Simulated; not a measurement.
# Cs4Si2P4, a composed functional: a self-consistent calculation at fixed positions

Program: an electronic-structure code (development build), plane waves with its own PAW datasets. The cell is a known structure type with other elements put in, at an estimated volume, with no exact symmetry. It was generated, and needn't be a real material.

## Input

Lengths are in Å, energies in eV and positions fractional. Keys for the starting density, mixing and convergence are left out.

```yaml
crystal:
  lattice:
    - [0.00111135, 0.00196321, 6.38576882]
    - [7.21488823, -3.81155361, 3.19296939]
    - [7.2594537, 3.89802739, -3.19043492]
  atoms:
    - { symbol: Cs, position: [0.34046, 0.008838, 0.687979] }
    - { symbol: Cs, position: [0.657084, 0.989559, 0.307961] }
    - { symbol: Cs, position: [0.170689, 0.683868, 0.016899] }
    - { symbol: Cs, position: [0.828304, 0.308323, 0.983077] }
    - { symbol: Si, position: [0.247608, 0.496148, 0.504507] }
    - { symbol: Si, position: [0.768669, 0.497838, 0.507871] }
    - { symbol: P, position: [0.339401, 0.745445, 0.432995] }
    - { symbol: P, position: [0.664052, 0.257729, 0.565762] }
    - { symbol: P, position: [0.147192, 0.437712, 0.736915] }
    - { symbol: P, position: [0.847424, 0.553967, 0.262406] }
kpoints:
  mp_grid: { grid: [4, 3, 3], shift: [0.0, 0.5, 0.0] }
magnetization:
  spin_polarized: false
scf:
  occupations: { method: methfessel_paxton, width: 0.1658 }
  lower_state_search: "off"
hamiltonian:
  pseudopotentials: { kind: paw }
  xc: { exchange: rpw86, correlation: none }
basis:
  ecutwfc: 420
```

## Result

- Free energy: -26860.5281 eV per cell, -2686.0528 eV per atom (its zero depends on the PAW datasets)
- Energy extrapolated to zero smearing: -26860.5281 eV per cell
- Valence electrons: 64
- k-points at the start of the run: 19
- Spin: not polarised

Electrons near each atom are the smooth valence density's integral over a sphere (radii in Å: Cs 1.40, Si 1.40, P 1.39). The spheres may overlap, only waves up to 11 Å⁻¹ are summed, and the values aren't ionic charges.

| Atom | Electrons |
|---|---|
| Cs 1 | 6.65 |
| Cs 2 | 6.65 |
| Cs 3 | 6.64 |
| Cs 4 | 6.65 |
| Si 5 | 3.41 |
| Si 6 | 3.51 |
| P 7 | 4.45 |
| P 8 | 4.48 |
| P 9 | 4.63 |
| P 10 | 4.52 |

Long-wave Fourier components of the smooth valence density, as its integral over the cell times exp(-iG·r), in electrons:

| h k l | d, Å | Re | Im |
|---|---|---|---|
| 0 1 1 | 7.237 | 5.51 | -0.20 |
| 0 0 1 | 6.839 | -5.96 | 0.13 |
| 0 1 0 | 6.772 | -5.81 | -0.37 |
| 1 1 0 | 5.843 | 0.40 | -0.31 |
| 1 0 -1 | 5.842 | -0.69 | -0.12 |
| 1 0 0 | 4.920 | 0.01 | 0.06 |
| 1 1 -1 | 4.917 | 0.58 | 0.46 |
| 0 1 2 | 4.112 | -12.1 | 0.13 |
| 1 1 1 | 4.083 | 7.12 | 0.37 |
| 1 0 -2 | 4.081 | 6.67 | -0.08 |
| 0 2 1 | 4.068 | -12.4 | -0.72 |
| 1 -1 -1 | 4.054 | -5.58 | 0.18 |
| 1 2 0 | 4.053 | -5.93 | -0.27 |
| 0 1 -1 | 3.856 | -8.14 | 0.12 |

This state isn't known to be the ground state.
